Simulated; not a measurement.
# NaCsZr2F11, PBE: a self-consistent calculation at fixed positions

Program: an electronic-structure code (development build), plane waves with its own PAW datasets. The cell is a known structure type with other elements put in, then strained and with its atoms displaced. It was generated, and needn't be a real material.

## Input

Lengths are in Å, energies in eV and positions fractional. Keys for the starting density, mixing and convergence are left out.

```yaml
crystal:
  lattice:
    - [4.922776, 3.738978, -0.016763]
    - [4.901837, -3.710757, -0.03976]
    - [3.736374, -0.013049, -7.72495]
  atoms:
    - { symbol: Na, position: [0.971398, 0.981906, 0.034782] }
    - { symbol: Cs, position: [0.021855, 0.014002, 0.481439] }
    - { symbol: Zr, position: [0.504891, 0.485101, 0.795947] }
    - { symbol: Zr, position: [0.49504, 0.483082, 0.235146] }
    - { symbol: F, position: [0.534935, 0.480781, 0.488483] }
    - { symbol: F, position: [0.305943, 0.636921, 0.025954] }
    - { symbol: F, position: [0.663719, 0.32893, 0.989431] }
    - { symbol: F, position: [0.281142, 0.27493, 0.325665] }
    - { symbol: F, position: [0.708296, 0.748018, 0.644593] }
    - { symbol: F, position: [0.263549, 0.250493, 0.931579] }
    - { symbol: F, position: [0.69008, 0.758742, 0.114857] }
    - { symbol: F, position: [0.250595, 0.805691, 0.69348] }
    - { symbol: F, position: [0.188596, 0.759542, 0.30322] }
    - { symbol: F, position: [0.806263, 0.216331, 0.287357] }
    - { symbol: F, position: [0.781708, 0.209682, 0.710899] }
kpoints:
  mp_grid: { grid: [3, 3, 3], shift: [0.5, 0.0, 0.5] }
magnetization:
  spin_polarized: false
scf:
  occupations: { method: fermi_dirac }
  lower_state_search: "off"
hamiltonian:
  pseudopotentials: { kind: paw }
  xc: pbe
basis:
  ecutwfc: 420
```

## Result

- Free energy: -24430.8705 eV per cell, -1628.7247 eV per atom (its zero depends on the PAW datasets)
- Energy extrapolated to zero smearing: -24430.7725 eV per cell
- Valence electrons: 119
- k-points at the start of the run: 14
- Spin: not polarised

Electrons near each atom are the smooth valence density's integral over a sphere (radii in Å: Na 1.40, Cs 1.40, Zr 1.40, F 0.96). The spheres may overlap, only waves up to 11 Å⁻¹ are summed, and the values aren't ionic charges.

| Atom | Electrons |
|---|---|
| Na 1 | 8.17 |
| Cs 2 | 6.79 |
| Zr 3 | 9.84 |
| Zr 4 | 10.04 |
| F 5 | 6.65 |
| F 6 | 6.69 |
| F 7 | 6.73 |
| F 8 | 6.80 |
| F 9 | 6.68 |
| F 10 | 6.67 |
| F 11 | 6.69 |
| F 12 | 6.62 |
| F 13 | 6.66 |
| F 14 | 6.67 |
| F 15 | 6.65 |

Long-wave Fourier components of the smooth valence density, as its integral over the cell times exp(-iG·r), in electrons:

| h k l | d, Å | Re | Im |
|---|---|---|---|
| 0 0 1 | 7.703 | 7.48 | -6.54 |
| 1 0 0 | 5.713 | -16.2 | 0.88 |
| 0 1 0 | 5.669 | -12.9 | -2.92 |
| 1 0 1 | 5.366 | -8.75 | -4.37 |
| 0 1 1 | 5.362 | -5.76 | -0.85 |
| 1 1 1 | 4.860 | 5.48 | 4.41 |
| 1 1 0 | 4.410 | 46.5 | 2.74 |
| 1 0 -1 | 4.074 | 3.11 | 2.37 |
| 0 1 -1 | 4.044 | 0.23 | -3.92 |
| 1 1 2 | 3.865 | -10.6 | 3.63 |
| 0 0 2 | 3.852 | -4.75 | -2.47 |
| 1 -1 0 | 3.725 | 26.8 | 1.46 |
| 0 1 2 | 3.723 | 31.1 | -6.67 |
| 1 0 2 | 3.713 | 26.3 | -1.83 |

This state isn't known to be the ground state.
